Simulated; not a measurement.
# Co2O4, r2SCAN: a self-consistent calculation at fixed positions

Program: an electronic-structure code (development build), plane waves with its own PAW datasets. The cell is a known structure type with other elements put in, at an estimated volume. It was generated, and needn't be a real material.

## Input

Lengths are in Å, energies in eV and positions fractional. Keys for the starting density, mixing and convergence are left out.

```yaml
crystal:
  lattice:
    - [4.40618409, 0.0, 0.0]
    - [0.0, 4.40618409, 0.0]
    - [0.0, 0.0, 2.8964125]
  atoms:
    - { symbol: Co, position: [0.0, 0.0, 0.0], spin: 3.0 }
    - { symbol: Co, position: [0.5, 0.5, 0.5], spin: 3.0 }
    - { symbol: O, position: [0.304, 0.304, 0.0] }
    - { symbol: O, position: [0.696, 0.696, 0.0] }
    - { symbol: O, position: [0.804, 0.196, 0.5] }
    - { symbol: O, position: [0.196, 0.804, 0.5] }
kpoints:
  mp_grid: { grid: [4, 4, 6], shift: [0.0, 0.0, 0.5] }
magnetization:
  spin_polarized: true
scf:
  occupations: { method: fermi_dirac, width: 0.0272 }
hamiltonian:
  pseudopotentials: { kind: paw }
  xc: r2scan
basis:
  ecutwfc: 500
```

## Result

- Free energy: -12533.3709 eV per cell, -2088.8951 eV per atom (its zero depends on the PAW datasets)
- Energy extrapolated to zero smearing: -12533.3691 eV per cell
- Valence electrons: 58
- k-points at the start of the run: 18
- Spin: collinear
- Total spin moment of the cell: about 2.0 μB

Electrons near each atom are the smooth valence density's integral over a sphere (radii in Å: Co 1.39, O 0.95). The spheres may overlap, only waves up to 11 Å⁻¹ are summed, and the values aren't ionic charges. The spin moments are the program's own, from other spheres that don't overlap.

| Atom | Electrons | Spin moment, μB |
|---|---|---|
| Co 1 | 17.83 | 0.54 |
| Co 2 | 17.83 | 0.54 |
| O 3 | 5.64 | 0.22 |
| O 4 | 5.64 | 0.22 |
| O 5 | 5.64 | 0.22 |
| O 6 | 5.64 | 0.22 |

Long-wave Fourier components of the smooth valence density, as the integral over the cell of the density times exp(-iG·r), in electrons:

| h k l | d, Å | Re | Im |
|---|---|---|---|
| 1 1 0 | 3.116 | 27.0 | 0.00 |
| 1 -1 0 | 3.116 | 27.0 | 0.00 |
| 0 1 1 | 2.420 | 16.9 | 0.00 |
| 0 1 -1 | 2.420 | 16.9 | 0.00 |
| 1 0 1 | 2.420 | 16.9 | 0.00 |
| 1 0 -1 | 2.420 | 16.9 | 0.00 |
| 0 2 0 | 2.203 | 10.1 | 0.00 |
| 2 0 0 | 2.203 | 10.1 | 0.00 |
| 1 1 1 | 2.121 | -11.5 | 0.00 |
| 1 1 -1 | 2.121 | -11.5 | 0.00 |
| 1 -1 1 | 2.121 | 11.5 | 0.00 |
| 1 -1 -1 | 2.121 | 11.5 | 0.00 |
| 1 2 0 | 1.970 | 6.97 | 0.00 |
| 1 -2 0 | 1.970 | -6.97 | 0.00 |

This state isn't known to be the ground state.
